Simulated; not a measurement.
# Au, r2SCAN: a self-consistent calculation at fixed positions

Program: an electronic-structure code (development build), plane waves with its own PAW datasets. The system is an isolated atom, molecule or cluster in a periodic box.

## Input

Lengths are in Å, energies in eV and positions fractional. Keys for the starting density, mixing and convergence are left out.

```yaml
crystal:
  lattice:
    - [9.310315, 0.0, 0.0]
    - [0.0, 11.1864, 0.0]
    - [0.0, 0.0, 11.509116]
  atoms:
    - { symbol: Au, position: [0.033426, 0.268864, 0.293152] }
kpoints:
  mp_grid: { grid: [1, 1, 1], shift: [0.0, 0.0, 0.0] }
magnetization:
  spin_polarized: false
scf:
  occupations: { method: fermi_dirac, width: 0.079 }
  lower_state_search: "off"
hamiltonian:
  pseudopotentials: { kind: paw }
  xc: r2scan
basis:
  ecutwfc: 500
```

## Result

- Free energy: -13159.8511 eV per cell, -13159.8511 eV per atom (its zero depends on the PAW datasets)
- Energy extrapolated to zero smearing: -13159.7963 eV per cell
- Valence electrons: 19
- k-points at the start of the run: 1
- Spin: not polarised

Electrons near each atom are the smooth valence density's integral over a sphere (radii in Å: Au 1.40). The spheres may overlap, only waves up to 11 Å⁻¹ are summed, and the values aren't ionic charges.

| Atom | Electrons |
|---|---|
| Au 1 | 17.58 |

Long-wave Fourier components of the smooth valence density, as its integral over the cell times exp(-iG·r), in electrons:

| h k l | d, Å | Re | Im |
|---|---|---|---|
| 0 0 1 | 11.509 | -4.91 | -17.7 |
| 0 1 0 | 11.186 | -2.16 | -18.2 |
| 1 0 0 | 9.310 | 17.6 | -3.75 |
| 0 1 1 | 8.022 | -16.3 | 6.70 |
| 0 1 -1 | 8.022 | 17.4 | 2.68 |
| 1 0 1 | 7.238 | -8.03 | -15.4 |
| 1 0 -1 | 7.238 | -1.06 | 17.3 |
| 1 1 0 | 7.156 | -5.59 | -16.4 |
| 1 -1 0 | 7.156 | 1.58 | 17.3 |
| 1 1 1 | 6.077 | -13.8 | 9.45 |
| 1 1 -1 | 6.077 | 16.7 | -0.96 |
| 1 -1 1 | 6.077 | 15.7 | -5.94 |
| 1 -1 -1 | 6.077 | -16.5 | -2.99 |
| 0 0 2 | 5.755 | -14.1 | 8.52 |

This state isn't known to be the ground state.
